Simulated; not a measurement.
# Au2Be2Te8, PBE: a self-consistent calculation at fixed positions

Program: an electronic-structure code (development build), plane waves with its own PAW datasets. The cell is a known structure type with other elements put in, then strained and with its atoms displaced. It was generated, and needn't be a real material.

## Input

Lengths are in Å, energies in eV and positions fractional. Keys for the starting density, mixing and convergence are left out.

```yaml
crystal:
  lattice:
    - [-3.162015, 0.1712, 8.073855]
    - [-0.05385, 4.435876, 0.072651]
    - [-8.964786, 0.107459, 0.085952]
  atoms:
    - { symbol: Au, position: [0.981006, 0.021017, 0.0077] }
    - { symbol: Au, position: [0.524893, 0.041247, 0.492894] }
    - { symbol: Be, position: [0.2336, 0.44166, 0.248387] }
    - { symbol: Be, position: [0.769817, 0.580543, 0.720936] }
    - { symbol: Te, position: [0.003768, 0.033965, 0.700748] }
    - { symbol: Te, position: [0.492167, 0.067238, 0.800082] }
    - { symbol: Te, position: [0.989549, 0.033582, 0.298034] }
    - { symbol: Te, position: [0.523802, 0.974449, 0.1825] }
    - { symbol: Te, position: [0.242744, 0.376261, 0.96505] }
    - { symbol: Te, position: [0.291065, 0.439643, 0.544228] }
    - { symbol: Te, position: [0.775538, 0.60091, 0.045557] }
    - { symbol: Te, position: [0.717514, 0.618035, 0.444003] }
kpoints:
  mp_grid: { grid: [3, 4, 2], shift: [0.0, 0.5, 0.5] }
magnetization:
  spin_polarized: false
scf:
  occupations: { method: fermi_dirac }
  lower_state_search: "off"
hamiltonian:
  pseudopotentials: { kind: paw }
  xc: pbe
basis:
  ecutwfc: 420
```

## Result

- Free energy: -82320.1884 eV per cell, -6860.0157 eV per atom (its zero depends on the PAW datasets)
- Energy extrapolated to zero smearing: -82320.1092 eV per cell
- Valence electrons: 170
- k-points at the start of the run: 12
- Spin: not polarised

Electrons near each atom are the smooth valence density's integral over a sphere (radii in Å: Au 1.40, Be 1.31, Te 1.40). The spheres may overlap, only waves up to 11 Å⁻¹ are summed, and the values aren't ionic charges.

| Atom | Electrons |
|---|---|
| Au 1 | 18.02 |
| Au 2 | 18.15 |
| Be 3 | 1.31 |
| Be 4 | 1.24 |
| Te 5 | 14.03 |
| Te 6 | 14.20 |
| Te 7 | 14.09 |
| Te 8 | 14.10 |
| Te 9 | 14.22 |
| Te 10 | 14.08 |
| Te 11 | 14.17 |
| Te 12 | 14.23 |

Long-wave Fourier components of the smooth valence density, as its integral over the cell times exp(-iG·r), in electrons:

| h k l | d, Å | Re | Im |
|---|---|---|---|
| 0 0 1 | 8.316 | 1.93 | -3.11 |
| 1 0 0 | 8.040 | -3.08 | 6.91 |
| 1 0 1 | 7.299 | 41.2 | -1.92 |
| 1 0 -1 | 4.933 | 6.86 | 0.54 |
| 0 1 0 | 4.433 | 35.7 | -11.4 |
| 1 0 2 | 4.429 | -5.57 | -0.67 |
| 2 0 1 | 4.303 | -5.24 | 9.12 |
| 0 0 2 | 4.158 | 30.0 | -2.45 |
| 2 0 0 | 4.020 | 28.2 | 1.40 |
| 1 1 0 | 3.937 | -22.9 | 6.58 |
| 0 1 1 | 3.929 | 15.6 | -2.90 |
| 0 1 -1 | 3.895 | -9.52 | -1.21 |
| 1 1 1 | 3.856 | -8.44 | -2.94 |
| 1 -1 0 | 3.829 | 29.5 | 6.37 |

This state isn't known to be the ground state.
